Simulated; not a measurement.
# BaSiHAs, r2SCAN: a self-consistent calculation at fixed positions

Program: an electronic-structure code (development build), plane waves with its own PAW datasets. The cell is a known structure type with other elements put in, at an estimated volume. It was generated, and needn't be a real material.

## Input

Lengths are in Å, energies in eV and positions fractional. Keys for the starting density, mixing and convergence are left out.

```yaml
crystal:
  lattice:
    - [4.393112, 0.0, 0.0]
    - [-2.196556, 3.804546, 0.0]
    - [0.0, 0.0, 5.105222]
  atoms:
    - { symbol: Ba, position: [0.0, 0.0, 0.0] }
    - { symbol: Si, position: [0.6667, 0.3333, 0.5509] }
    - { symbol: H, position: [0.6667, 0.3333, 0.8737] }
    - { symbol: As, position: [0.3333, 0.6667, 0.4424] }
kpoints:
  mp_grid: { grid: [5, 5, 4], shift: [0.0, 0.0, 0.5] }
magnetization:
  spin_polarized: false
scf:
  occupations: { method: gaussian, width: 0.0121 }
  lower_state_search: "off"
hamiltonian:
  pseudopotentials: { kind: paw }
  xc: r2scan
basis:
  ecutwfc: 500
```

## Result

- Free energy: -11485.4846 eV per cell, -2871.3712 eV per atom (its zero depends on the PAW datasets)
- Energy extrapolated to zero smearing: -11485.4844 eV per cell
- Valence electrons: 30
- k-points at the start of the run: 30
- Spin: not polarised

Electrons near each atom are the smooth valence density's integral over a sphere (radii in Å: Ba 1.40, Si 1.40, H 0.66, As 1.40). The spheres may overlap, only waves up to 11 Å⁻¹ are summed, and the values aren't ionic charges.

| Atom | Electrons |
|---|---|
| Ba 1 | 7.39 |
| Si 2 | 3.29 |
| H 3 | 0.70 |
| As 4 | 14.06 |

Long-wave Fourier components of the smooth valence density, as its integral over the cell times exp(-iG·r), in electrons:

| h k l | d, Å | Re | Im |
|---|---|---|---|
| 0 0 1 | 5.105 | -7.38 | -3.18 |
| 1 -1 0 | 3.804 | -2.21 | 7.73 |
| 1 0 0 | 3.804 | -2.20 | -7.73 |
| 0 1 0 | 3.804 | -2.20 | 7.73 |
| 1 -1 1 | 3.051 | 12.3 | -6.38 |
| 1 -1 -1 | 3.051 | 4.72 | -9.21 |
| 1 0 1 | 3.051 | 4.71 | 9.21 |
| 1 0 -1 | 3.051 | 12.3 | 6.38 |
| 0 1 1 | 3.051 | 12.3 | -6.38 |
| 0 1 -1 | 3.051 | 4.71 | -9.21 |
| 0 0 2 | 2.553 | 9.39 | 6.14 |
| 2 -1 0 | 2.197 | 10.1 | 0.00 |
| 1 -2 0 | 2.197 | 10.1 | 0.00 |
| 1 1 0 | 2.197 | 10.1 | 0.00 |

This state isn't known to be the ground state.
